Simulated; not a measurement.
# CuTb, PBE: a self-consistent calculation at fixed positions

Program: an electronic-structure code (development build), plane waves with its own PAW datasets. The cell matches entry 1524957 of the Crystallography Open Database, at 1.024 times its volume per atom.

## Input

Lengths are in Å, energies in eV and positions fractional. Keys for the starting density, mixing and convergence are left out.

```yaml
crystal:
  lattice:
    - [3.48488439, 0.0, 0.0]
    - [0.0, 3.48488439, 0.0]
    - [0.0, 0.0, 3.5262151]
  symmetry: { detect: false, time_reversal: true }
  atoms:
    - { symbol: Cu, position: [0.0, 0.0, 0.0], spin: 1.0 }
    - { symbol: Tb, position: [0.5, 0.5, 0.5], spin: -6.0 }
kpoints:
  mp_grid: { grid: [5, 5, 5], shift: [0.5, 0.5, 0.0] }
magnetization:
  spin_polarized: true
scf:
  occupations: { method: fermi_dirac }
  lower_state_search: "off"
hamiltonian:
  pseudopotentials: { kind: paw }
  xc: pbe
basis:
  ecutwfc: 420
```

## Result

- Free energy: -16569.3717 eV per cell, -8284.6859 eV per atom (its zero depends on the PAW datasets)
- Energy extrapolated to zero smearing: -16569.2655 eV per cell
- Valence electrons: 38
- k-points at the start of the run: 63
- Spin: collinear
- Total spin moment of the cell: about -6.0 μB

Electrons near each atom are the smooth valence density's integral over a sphere (radii in Å: Cu 1.40, Tb 1.40). The spheres may overlap, only waves up to 11 Å⁻¹ are summed, and the values aren't ionic charges. The spin moments are the program's own, from other spheres that don't overlap.

| Atom | Electrons | Spin moment, μB |
|---|---|---|
| Cu 1 | 18.43 | -0.02 |
| Tb 2 | 16.72 | -5.86 |

Long-wave Fourier components of the smooth valence density, as the integral over the cell of the density times exp(-iG·r), in electrons:

| h k l | d, Å | Re | Im |
|---|---|---|---|
| 0 0 1 | 3.526 | 2.70 | 0.00 |
| 0 1 0 | 3.485 | 2.73 | 0.00 |
| 1 0 0 | 3.485 | 2.73 | 0.00 |
| 0 1 1 | 2.479 | 22.9 | 0.00 |
| 0 1 -1 | 2.479 | 22.9 | 0.00 |
| 1 0 1 | 2.479 | 22.9 | 0.00 |
| 1 0 -1 | 2.479 | 22.9 | 0.00 |
| 1 1 0 | 2.464 | 22.8 | 0.00 |
| 1 -1 0 | 2.464 | 22.8 | 0.00 |
| 1 1 1 | 2.020 | 3.55 | 0.00 |
| 1 1 -1 | 2.020 | 3.55 | 0.00 |
| 1 -1 1 | 2.020 | 3.55 | 0.00 |
| 1 -1 -1 | 2.020 | 3.55 | 0.00 |
| 0 0 2 | 1.763 | 16.5 | 0.00 |

This state isn't known to be the ground state. An open f shell has many self-consistent states, and a run often ends in a higher one.
